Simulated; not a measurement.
# Li4S10, PBE: a self-consistent calculation at fixed positions

Program: an electronic-structure code (development build), plane waves with its own PAW datasets. The cell is a known structure type with other elements put in, then strained and with its atoms displaced. It was generated, and needn't be a real material.

## Input

Lengths are in Å, energies in eV and positions fractional. Keys for the starting density, mixing and convergence are left out.

```yaml
crystal:
  lattice:
    - [4.889604, -0.012759, -0.086056]
    - [-0.012759, 4.942591, 0.020968]
    - [-0.168088, 0.040956, 9.700894]
  atoms:
    - { symbol: Li, position: [0.253942, 0.267145, 0.352107] }
    - { symbol: Li, position: [0.253589, 0.271057, 0.860665] }
    - { symbol: Li, position: [0.750332, 0.785164, 0.664521] }
    - { symbol: Li, position: [0.770698, 0.775804, 0.151985] }
    - { symbol: S, position: [0.246678, 0.503829, 0.105995] }
    - { symbol: S, position: [0.994411, 0.263436, 0.604706] }
    - { symbol: S, position: [0.262109, 0.005284, 0.108399] }
    - { symbol: S, position: [0.526328, 0.231457, 0.571227] }
    - { symbol: S, position: [0.770681, 0.453058, 0.891497] }
    - { symbol: S, position: [0.49657, 0.732206, 0.381242] }
    - { symbol: S, position: [0.765447, 0.01532, 0.894856] }
    - { symbol: S, position: [0.011012, 0.724434, 0.43688] }
    - { symbol: S, position: [0.736424, 0.221293, 0.257514] }
    - { symbol: S, position: [0.206498, 0.708958, 0.755534] }
kpoints:
  mp_grid: { grid: [4, 4, 2], shift: [0.0, 0.5, 0.5] }
magnetization:
  spin_polarized: false
scf:
  occupations: { method: fermi_dirac }
  lower_state_search: "off"
hamiltonian:
  pseudopotentials: { kind: paw }
  xc: pbe
basis:
  ecutwfc: 420
```

## Result

- Free energy: -9838.7413 eV per cell, -702.7672 eV per atom (its zero depends on the PAW datasets)
- Energy extrapolated to zero smearing: -9838.5716 eV per cell
- Valence electrons: 72
- k-points at the start of the run: 16
- Spin: not polarised

Electrons near each atom are the smooth valence density's integral over a sphere (radii in Å: Li 1.40, S 1.32). The spheres may overlap, only waves up to 11 Å⁻¹ are summed, and the values aren't ionic charges.

| Atom | Electrons |
|---|---|
| Li 1 | 2.83 |
| Li 2 | 2.80 |
| Li 3 | 2.83 |
| Li 4 | 2.69 |
| S 5 | 5.07 |
| S 6 | 5.08 |
| S 7 | 5.07 |
| S 8 | 5.13 |
| S 9 | 5.18 |
| S 10 | 5.04 |
| S 11 | 5.19 |
| S 12 | 5.05 |
| S 13 | 5.03 |
| S 14 | 5.06 |

Long-wave Fourier components of the smooth valence density, as its integral over the cell times exp(-iG·r), in electrons:

| h k l | d, Å | Re | Im |
|---|---|---|---|
| 0 0 1 | 9.696 | -1.00 | -0.12 |
| 0 1 0 | 4.942 | -0.88 | -1.93 |
| 1 0 0 | 4.887 | 1.76 | 0.53 |
| 0 0 2 | 4.848 | -0.69 | 0.81 |
| 1 0 -1 | 4.427 | 3.12 | -4.55 |
| 0 1 1 | 4.418 | 1.92 | -1.83 |
| 0 1 -1 | 4.389 | -0.48 | 0.45 |
| 1 0 1 | 4.304 | -2.18 | 3.03 |
| 1 0 -2 | 3.504 | 4.37 | 0.41 |
| 1 -1 0 | 3.484 | -1.96 | 1.60 |
| 0 1 2 | 3.475 | -2.29 | -3.14 |
| 1 1 0 | 3.467 | -0.82 | 4.28 |
| 0 1 -2 | 3.447 | 2.00 | 0.67 |
| 1 0 2 | 3.383 | -3.54 | -1.53 |

This state isn't known to be the ground state.
